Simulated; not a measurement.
# Se6Cl2Sr2Bi4, PBE: a self-consistent calculation at fixed positions

Program: an electronic-structure code (development build), plane waves with its own PAW datasets. The cell is a slab in vacuum. It was generated, and needn't be a real material.

## Input

Lengths are in Å, energies in eV and positions fractional. Keys for the starting density, mixing and convergence are left out.

```yaml
crystal:
  lattice:
    - [8.512993, 0.0, 0.0]
    - [0.110024, 4.082665, 0.0]
    - [0.0, 0.0, 19.855085]
  atoms:
    - { symbol: Se, position: [0.854337, 0.109328, 0.383435] }
    - { symbol: Se, position: [0.85601, 0.667775, 0.209346] }
    - { symbol: Se, position: [0.155336, 0.161158, 0.097186] }
    - { symbol: Se, position: [0.55519, 0.594895, 0.45438] }
    - { symbol: Cl, position: [0.47889, 0.158647, 0.214423] }
    - { symbol: Cl, position: [0.247417, 0.649343, 0.351347] }
    - { symbol: Sr, position: [0.749011, 0.99773, 0.518869] }
    - { symbol: Sr, position: [0.94494, 0.722531, 0.050726] }
    - { symbol: Se, position: [0.685788, 0.226103, 0.054167] }
    - { symbol: Se, position: [0.996899, 0.525824, 0.510023] }
    - { symbol: Bi, position: [0.263863, 0.081132, 0.458228] }
    - { symbol: Bi, position: [0.399219, 0.685903, 0.084343] }
    - { symbol: Bi, position: [0.083819, 0.153444, 0.24638] }
    - { symbol: Bi, position: [0.624319, 0.61885, 0.299888] }
kpoints:
  mp_grid: { grid: [2, 5, 1], shift: [0.5, 0.0, 0.0] }
magnetization:
  spin_polarized: false
scf:
  occupations: { method: fermi_dirac }
  lower_state_search: "off"
hamiltonian:
  pseudopotentials: { kind: paw }
  xc: pbe
basis:
  ecutwfc: 420
```

## Result

- Free energy: -91654.9321 eV per cell, -6546.7809 eV per atom (its zero depends on the PAW datasets)
- Energy extrapolated to zero smearing: -91654.8306 eV per cell
- Valence electrons: 190
- k-points at the start of the run: 5
- Spin: not polarised

Electrons near each atom are the smooth valence density's integral over a sphere (radii in Å: Se 1.40, Cl 1.28, Sr 1.40, Bi 1.40). The spheres may overlap, only waves up to 11 Å⁻¹ are summed, and the values aren't ionic charges.

| Atom | Electrons |
|---|---|
| Se 1 | 14.80 |
| Se 2 | 14.95 |
| Se 3 | 15.08 |
| Se 4 | 14.99 |
| Cl 5 | 6.15 |
| Cl 6 | 6.16 |
| Sr 7 | 8.17 |
| Sr 8 | 8.10 |
| Se 9 | 14.91 |
| Se 10 | 14.94 |
| Bi 11 | 12.52 |
| Bi 12 | 12.61 |
| Bi 13 | 12.55 |
| Bi 14 | 12.59 |

Long-wave Fourier components of the smooth valence density, as its integral over the cell times exp(-iG·r), in electrons:

| h k l | d, Å | Re | Im |
|---|---|---|---|
| 0 0 1 | 19.855 | -19.6 | -98.0 |
| 0 0 2 | 9.928 | 35.7 | -11.6 |
| 1 0 0 | 8.510 | 13.9 | 16.5 |
| 1 0 1 | 7.822 | 3.58 | -13.5 |
| 1 0 -1 | 7.822 | -10.9 | -1.08 |
| 0 0 3 | 6.618 | -22.5 | -39.3 |
| 1 0 2 | 6.461 | -12.3 | -9.08 |
| 1 0 -2 | 6.461 | 4.53 | 7.53 |
| 1 0 3 | 5.224 | -21.2 | 24.4 |
| 1 0 -3 | 5.224 | 1.30 | -3.98 |
| 0 0 4 | 4.964 | 27.0 | -17.2 |
| 1 0 4 | 4.288 | 10.1 | 12.0 |
| 1 0 -4 | 4.288 | 2.46 | 14.8 |
| 2 0 0 | 4.255 | -0.76 | -6.63 |

This state isn't known to be the ground state.
